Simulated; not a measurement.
# CH2Cl2, PBE: a self-consistent calculation at fixed positions

Program: an electronic-structure code (development build), plane waves with its own PAW datasets. The system is an isolated atom, molecule or cluster in a periodic box.

## Input

Lengths are in Å, energies in eV and positions fractional. Keys for the starting density, mixing and convergence are left out.

```yaml
crystal:
  lattice:
    - [11.183885, 0.0, 0.0]
    - [0.0, 12.102864, 0.0]
    - [0.0, 0.0, 11.733416]
  atoms:
    - { symbol: C, position: [0.515828673, 0.531255586, 0.522141904] }
    - { symbol: H, position: [0.551693121, 0.567978419, 0.597097696] }
    - { symbol: Cl, position: [0.560320175, 0.390603464, 0.509991989] }
    - { symbol: Cl, position: [0.577300675, 0.609396536, 0.402902304] }
    - { symbol: H, position: [0.422699325, 0.538368012, 0.518287591] }
kpoints:
  mp_grid: { grid: [1, 1, 1], shift: [0.0, 0.0, 0.0] }
magnetization:
  spin_polarized: false
scf:
  occupations: { method: fixed }
  lower_state_search: "off"
hamiltonian:
  pseudopotentials: { kind: paw }
  xc: pbe
basis:
  ecutwfc: 420
```

## Result

- Free energy: -2442.7363 eV per cell, -488.5473 eV per atom (its zero depends on the PAW datasets)
- Valence electrons: 20
- k-points at the start of the run: 1
- Spin: not polarised

Electrons near each atom are the smooth valence density's integral over a sphere (radii in Å: C 1.06, H 0.66, Cl 1.28). The spheres may overlap, only waves up to 11 Å⁻¹ are summed, and the values aren't ionic charges.

| Atom | Electrons |
|---|---|
| C 1 | 4.39 |
| H 2 | 0.91 |
| Cl 3 | 6.32 |
| Cl 4 | 6.28 |
| H 5 | 0.93 |

Long-wave Fourier components of the smooth valence density, as its integral over the cell times exp(-iG·r), in electrons:

| h k l | d, Å | Re | Im |
|---|---|---|---|
| 0 1 0 | 12.103 | -15.9 | 1.32 |
| 0 0 1 | 11.733 | -17.7 | -2.33 |
| 1 0 0 | 11.184 | -17.6 | 5.88 |
| 0 1 1 | 8.424 | 16.4 | 1.02 |
| 0 1 -1 | 8.424 | 11.8 | -2.03 |
| 1 1 0 | 8.214 | 13.6 | -5.45 |
| 1 -1 0 | 8.214 | 14.6 | -3.35 |
| 1 0 1 | 8.095 | 17.0 | -3.19 |
| 1 0 -1 | 8.095 | 14.2 | -6.85 |
| 1 1 1 | 6.729 | -15.3 | 4.00 |
| 1 1 -1 | 6.729 | -9.46 | 4.22 |
| 1 -1 1 | 6.729 | -11.8 | 1.17 |
| 1 -1 -1 | 6.729 | -13.6 | 5.61 |
| 0 2 0 | 6.051 | 6.74 | -2.25 |

This state isn't known to be the ground state.
